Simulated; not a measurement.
# F4Cs2Ag, a composed functional: a self-consistent calculation at fixed positions

Program: an electronic-structure code (development build), plane waves with its own PAW datasets. The cell is a known structure type with other elements put in, at an estimated volume, with no exact symmetry. It was generated, and needn't be a real material.

## Input

Lengths are in Å, energies in eV and positions fractional. Keys for the starting density, mixing and convergence are left out.

```yaml
crystal:
  lattice:
    - [0.00720822, 4.46379214, -0.00136364]
    - [4.4609292, 0.00720822, 0.00499468]
    - [2.22633279, 2.23761296, -6.91390588]
  atoms:
    - { symbol: F, position: [0.168428, 0.16422, 0.673205] }
    - { symbol: F, position: [0.863435, 0.850296, 0.287338] }
    - { symbol: Cs, position: [0.359361, 0.339806, 0.276604] }
    - { symbol: Cs, position: [0.586611, 0.632555, 0.742476] }
    - { symbol: F, position: [0.552066, 0.01674, 0.995964] }
    - { symbol: F, position: [0.999876, 0.506412, 0.992475] }
    - { symbol: Ag, position: [0.972068, 0.035831, 0.027511] }
kpoints:
  mp_grid: { grid: [4, 4, 3], shift: [0.5, 0.0, 0.0] }
magnetization:
  spin_polarized: false
scf:
  occupations: { method: cold, width: 0.2362 }
  lower_state_search: "off"
hamiltonian:
  pseudopotentials: { kind: paw }
  xc:
    exchange: { pbe: { weight: 1.0, kappa: 1.12, mu: 0.2548 } }
    correlation: { pbe: { weight: 1.0, beta: 0.0459 } }
basis:
  ecutwfc: 420
```

## Result

- Free energy: -22335.6601 eV per cell, -3190.8086 eV per atom (its zero depends on the PAW datasets)
- Energy extrapolated to zero smearing: -22335.6508 eV per cell
- Valence electrons: 65
- k-points at the start of the run: 24
- Spin: not polarised

Electrons near each atom are the smooth valence density's integral over a sphere (radii in Å: F 0.96, Cs 1.40, Ag 1.40). The spheres may overlap, only waves up to 11 Å⁻¹ are summed, and the values aren't ionic charges.

| Atom | Electrons |
|---|---|
| F 1 | 6.65 |
| F 2 | 6.78 |
| Cs 3 | 6.74 |
| Cs 4 | 6.74 |
| F 5 | 6.73 |
| F 6 | 6.73 |
| Ag 7 | 18.52 |

Long-wave Fourier components of the smooth valence density, as its integral over the cell times exp(-iG·r), in electrons:

| h k l | d, Å | Re | Im |
|---|---|---|---|
| 0 0 1 | 6.916 | 24.3 | -2.86 |
| 1 0 1 | 4.249 | 16.8 | 1.78 |
| 0 1 0 | 4.248 | 15.6 | -4.66 |
| 1 0 0 | 4.247 | 14.9 | 2.59 |
| 0 1 1 | 4.243 | 14.0 | -5.95 |
| 0 0 2 | 3.458 | 8.46 | -5.19 |
| 0 1 -1 | 3.209 | 7.87 | 1.80 |
| 1 0 2 | 3.208 | 8.12 | -1.48 |
| 1 0 -1 | 3.206 | 6.75 | 9.75 |
| 0 1 2 | 3.202 | 5.37 | -10.1 |
| 1 1 1 | 3.160 | 19.7 | 0.37 |
| 1 -1 0 | 3.150 | 18.6 | 5.94 |
| 1 1 0 | 2.876 | -2.42 | 2.32 |
| 1 1 2 | 2.873 | -3.66 | -3.45 |

This state isn't known to be the ground state.
